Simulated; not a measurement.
# CaCN2, LDA with spin-orbit coupling: a self-consistent calculation at fixed positions

Program: an electronic-structure code (development build), plane waves with its own PAW datasets. The cell matches entry 1539973 of the Crystallography Open Database, at 0.976 times its volume per atom.

## Input

Lengths are in Å, energies in eV and positions fractional. Keys for the starting density, mixing and convergence are left out.

```yaml
crystal:
  lattice:
    - [5.30649593, 0.0, 0.0]
    - [4.03689446, 3.44418366, 0.0]
    - [4.03689446, 1.48809024, 3.10611524]
  atoms:
    - { symbol: Ca, position: [0.0, 0.0, 0.0] }
    - { symbol: C, position: [0.5, 0.5, 0.5] }
    - { symbol: "N", position: [0.415, 0.415, 0.415] }
    - { symbol: "N", position: [0.585, 0.585, 0.585] }
kpoints:
  mp_grid: { grid: [6, 6, 6], shift: [0.5, 0.5, 0.5] }
magnetization:
  noncollinear: true
  spin_orbit: true
scf:
  occupations: { method: methfessel_paxton, width: 0.0131 }
hamiltonian:
  pseudopotentials: { kind: paw_fr }
  xc: lda
basis:
  ecutwfc: 420
```

## Result

- Free energy: -2767.0308 eV per cell, -691.7577 eV per atom (its zero depends on the PAW datasets)
- Energy extrapolated to zero smearing: -2767.0308 eV per cell
- Valence electrons: 24
- k-points at the start of the run: 28
- Spin: spinor wavefunctions, with every site's spin moment under 0.01 μB

Electrons near each atom are the smooth valence density's integral over a sphere (radii in Å: Ca 1.40, C 1.06, N 1.02). The spheres may overlap, only waves up to 11 Å⁻¹ are summed, and the values aren't ionic charges.

| Atom | Electrons |
|---|---|
| Ca 1 | 8.59 |
| C 2 | 5.15 |
| N 3 | 5.31 |
| N 4 | 5.31 |

Long-wave Fourier components of the smooth valence density, as its integral over the cell times exp(-iG·r), in electrons:

| h k l | d, Å | Re | Im |
|---|---|---|---|
| 1 1 1 | 4.865 | 4.92 | 0.00 |
| 0 0 1 | 3.106 | -2.57 | 0.00 |
| 0 1 0 | 3.106 | -2.57 | 0.00 |
| 1 0 0 | 3.106 | -2.57 | 0.00 |
| 1 1 0 | 2.914 | 10.8 | 0.00 |
| 1 0 1 | 2.914 | 10.8 | 0.00 |
| 0 1 1 | 2.914 | 10.8 | 0.00 |
| 2 2 2 | 2.433 | 0.60 | 0.00 |
| 1 1 2 | 2.397 | 3.18 | 0.00 |
| 1 2 1 | 2.397 | 3.18 | 0.00 |
| 2 1 1 | 2.397 | 3.18 | 0.00 |
| 2 1 2 | 2.150 | 6.92 | 0.00 |
| 2 2 1 | 2.150 | 6.92 | 0.00 |
| 1 2 2 | 2.150 | 6.92 | 0.00 |

This state isn't known to be the ground state.
